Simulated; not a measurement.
# P12Nb12Zr12, r2SCAN: a self-consistent calculation at fixed positions

Program: an electronic-structure code (development build), plane waves with its own PAW datasets. The cell is a slab in vacuum. It was generated, and needn't be a real material.

## Input

Lengths are in Å, energies in eV and positions fractional. Keys for the starting density, mixing and convergence are left out.

```yaml
crystal:
  lattice:
    - [7.969528, 0.0, 0.0]
    - [-0.111625, 8.368568, 0.0]
    - [0.0, 0.0, 18.989872]
  atoms:
    - { symbol: P, position: [0.052099, 0.643059, 0.157139] }
    - { symbol: P, position: [0.829312, 0.674044, 0.331365] }
    - { symbol: P, position: [0.620094, 0.718335, 0.500609] }
    - { symbol: P, position: [0.151036, 0.154414, 0.087879] }
    - { symbol: P, position: [0.945636, 0.139771, 0.250213] }
    - { symbol: P, position: [0.719069, 0.157134, 0.424771] }
    - { symbol: P, position: [0.652236, 0.858276, 0.077785] }
    - { symbol: P, position: [0.432423, 0.889818, 0.244925] }
    - { symbol: P, position: [0.218063, 0.88947, 0.426118] }
    - { symbol: P, position: [0.54789, 0.361728, 0.16218] }
    - { symbol: P, position: [0.324894, 0.377115, 0.310544] }
    - { symbol: P, position: [0.102652, 0.394697, 0.498888] }
    - { symbol: Nb, position: [0.945852, 0.970946, 0.135435] }
    - { symbol: Nb, position: [0.754207, 0.978636, 0.310063] }
    - { symbol: Nb, position: [0.50121, 0.975997, 0.47553] }
    - { symbol: Nb, position: [0.250537, 0.43982, 0.080067] }
    - { symbol: Nb, position: [0.009997, 0.469143, 0.260128] }
    - { symbol: Nb, position: [0.803125, 0.453333, 0.436461] }
    - { symbol: Nb, position: [0.575018, 0.559322, 0.068225] }
    - { symbol: Nb, position: [0.328032, 0.587745, 0.216816] }
    - { symbol: Nb, position: [0.126761, 0.581583, 0.391043] }
    - { symbol: Nb, position: [0.840725, 0.028098, 0.009849] }
    - { symbol: Nb, position: [0.59866, 0.050389, 0.175622] }
    - { symbol: Nb, position: [0.411763, 0.066421, 0.357868] }
    - { symbol: Zr, position: [0.862963, 0.362822, 0.125459] }
    - { symbol: Zr, position: [0.643472, 0.358491, 0.291012] }
    - { symbol: Zr, position: [0.450134, 0.352632, 0.473284] }
    - { symbol: Zr, position: [0.332179, 0.819994, 0.105168] }
    - { symbol: Zr, position: [0.115283, 0.843964, 0.275552] }
    - { symbol: Zr, position: [0.891449, 0.874844, 0.446147] }
    - { symbol: Zr, position: [0.472102, 0.186499, 0.021259] }
    - { symbol: Zr, position: [0.2561, 0.172674, 0.209948] }
    - { symbol: Zr, position: [0.05951, 0.195771, 0.392436] }
    - { symbol: Zr, position: [0.925796, 0.701703, 0.02143] }
    - { symbol: Zr, position: [0.743053, 0.700298, 0.198059] }
    - { symbol: Zr, position: [0.519774, 0.672536, 0.365087] }
kpoints:
  mp_grid: { grid: [3, 2, 1], shift: [0.0, 0.0, 0.0] }
magnetization:
  spin_polarized: false
scf:
  occupations: { method: methfessel_paxton, width: 0.0887 }
  lower_state_search: "off"
hamiltonian:
  pseudopotentials: { kind: paw }
  xc: r2scan
basis:
  ecutwfc: 500
```

## Result

- Free energy: -114227.5377 eV per cell, -3172.9872 eV per atom (its zero depends on the PAW datasets)
- Energy extrapolated to zero smearing: -114227.5382 eV per cell
- Valence electrons: 360
- k-points at the start of the run: 4
- Spin: not polarised

Electrons near each atom are the smooth valence density's integral over a sphere (radii in Å: P 1.39, Nb 1.40, Zr 1.40). The spheres may overlap, only waves up to 11 Å⁻¹ are summed, and the values aren't ionic charges.

| Atom | Electrons |
|---|---|
| P 1 | 4.96 |
| P 2 | 4.92 |
| P 3 | 4.54 |
| P 4 | 4.85 |
| P 5 | 4.91 |
| P 6 | 4.80 |
| P 7 | 5.01 |
| P 8 | 5.02 |
| P 9 | 4.72 |
| P 10 | 4.88 |
| P 11 | 4.80 |
| P 12 | 4.49 |
| Nb 13 | 11.55 |
| Nb 14 | 11.51 |
| Nb 15 | 11.54 |
| Nb 16 | 11.25 |
| Nb 17 | 11.47 |
| Nb 18 | 11.22 |
| Nb 19 | 11.39 |
| Nb 20 | 11.47 |
| Nb 21 | 11.26 |
| Nb 22 | 11.38 |
| Nb 23 | 11.56 |
| Nb 24 | 11.54 |
| Zr 25 | 9.95 |
| Zr 26 | 10.04 |
| Zr 27 | 9.81 |
| Zr 28 | 9.99 |
| Zr 29 | 10.04 |
| Zr 30 | 10.00 |
| Zr 31 | 9.80 |
| Zr 32 | 10.17 |
| Zr 33 | 9.95 |
| Zr 34 | 9.92 |
| Zr 35 | 10.10 |
| Zr 36 | 9.97 |

Long-wave Fourier components of the smooth valence density, as the integral over the cell of the density times exp(-iG·r), in electrons:

| h k l | d, Å | Re | Im |
|---|---|---|---|
| 0 0 1 | 18.990 | -1.26 | -217 |
| 0 0 2 | 9.495 | 11.3 | -2.31 |
| 0 1 0 | 8.369 | 4.50 | 3.93 |
| 1 0 0 | 7.969 | -6.53 | 15.2 |
| 0 1 1 | 7.658 | 6.87 | 4.30 |
| 0 1 -1 | 7.658 | -2.09 | 3.32 |
| 1 0 1 | 7.348 | 7.23 | 1.76 |
| 1 0 -1 | 7.348 | 4.90 | 4.18 |
| 0 0 3 | 6.330 | -6.30 | -64.1 |
| 0 1 2 | 6.278 | 7.09 | 0.62 |
| 0 1 -2 | 6.278 | 0.59 | -8.29 |
| 1 0 2 | 6.104 | -12.7 | 18.5 |
| 1 0 -2 | 6.104 | -6.56 | 9.76 |
| 1 -1 0 | 5.810 | 3.72 | 4.27 |

This state isn't known to be the ground state.
